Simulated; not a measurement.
# Tl6La2, PBE: a self-consistent calculation at fixed positions

Program: an electronic-structure code (development build), plane waves with its own PAW datasets. The cell is strained, with displaced atoms. It was generated, and needn't be a real material.

## Input

Lengths are in Å, energies in eV and positions fractional. Keys for the starting density, mixing and convergence are left out.

```yaml
crystal:
  lattice:
    - [9.647716, 0.141389, 0.211958]
    - [0.070694, 5.026876, 0.025459]
    - [0.105979, 0.025459, 4.643731]
  atoms:
    - { symbol: Tl, position: [0.993204, 0.495526, 0.495] }
    - { symbol: Tl, position: [0.50361, 0.479499, 0.491706] }
    - { symbol: Tl, position: [0.250604, 0.008154, 0.490119] }
    - { symbol: Tl, position: [0.752564, 0.009263, 0.493013] }
    - { symbol: Tl, position: [0.252918, 0.501234, 0.017027] }
    - { symbol: Tl, position: [0.754353, 0.504719, 0.008068] }
    - { symbol: La, position: [0.99865, 0.996428, 0.988976] }
    - { symbol: La, position: [0.500769, 0.011481, 0.993345] }
kpoints:
  mp_grid: { grid: [2, 4, 4], shift: [0.5, 0.5, 0.5] }
magnetization:
  spin_polarized: false
scf:
  occupations: { method: fermi_dirac }
  lower_state_search: "off"
hamiltonian:
  pseudopotentials: { kind: paw }
  xc: pbe
basis:
  ecutwfc: 420
```

## Result

- Free energy: -81167.3979 eV per cell, -10145.9247 eV per atom (its zero depends on the PAW datasets)
- Energy extrapolated to zero smearing: -81167.2846 eV per cell
- Valence electrons: 100
- k-points at the start of the run: 16
- Spin: not polarised

Electrons near each atom are the smooth valence density's integral over a sphere (radii in Å: Tl 1.40, La 1.40). The spheres may overlap, only waves up to 11 Å⁻¹ are summed, and the values aren't ionic charges.

| Atom | Electrons |
|---|---|
| Tl 1 | 11.32 |
| Tl 2 | 11.33 |
| Tl 3 | 11.34 |
| Tl 4 | 11.35 |
| Tl 5 | 11.30 |
| Tl 6 | 11.31 |
| La 7 | 8.23 |
| La 8 | 8.23 |

Long-wave Fourier components of the smooth valence density, as its integral over the cell times exp(-iG·r), in electrons:

| h k l | d, Å | Re | Im |
|---|---|---|---|
| 1 0 0 | 9.637 | 0.25 | 0.92 |
| 0 1 0 | 5.025 | -5.48 | -2.68 |
| 2 0 0 | 4.819 | -5.67 | 1.75 |
| 0 0 1 | 4.640 | -5.80 | -2.61 |
| 1 1 0 | 4.508 | -0.12 | 1.08 |
| 1 -1 0 | 4.405 | 0.08 | -2.11 |
| 1 0 1 | 4.255 | -0.71 | -0.12 |
| 1 0 -1 | 4.110 | 0.61 | -0.83 |
| 2 1 0 | 3.528 | -6.02 | -1.65 |
| 2 -1 0 | 3.430 | -6.00 | 0.25 |
| 0 1 1 | 3.425 | -6.21 | 3.72 |
| 2 0 1 | 3.419 | -5.98 | 2.08 |
| 0 1 -1 | 3.393 | -6.07 | 0.54 |
| 1 1 1 | 3.282 | -0.06 | 0.19 |

This state isn't known to be the ground state.
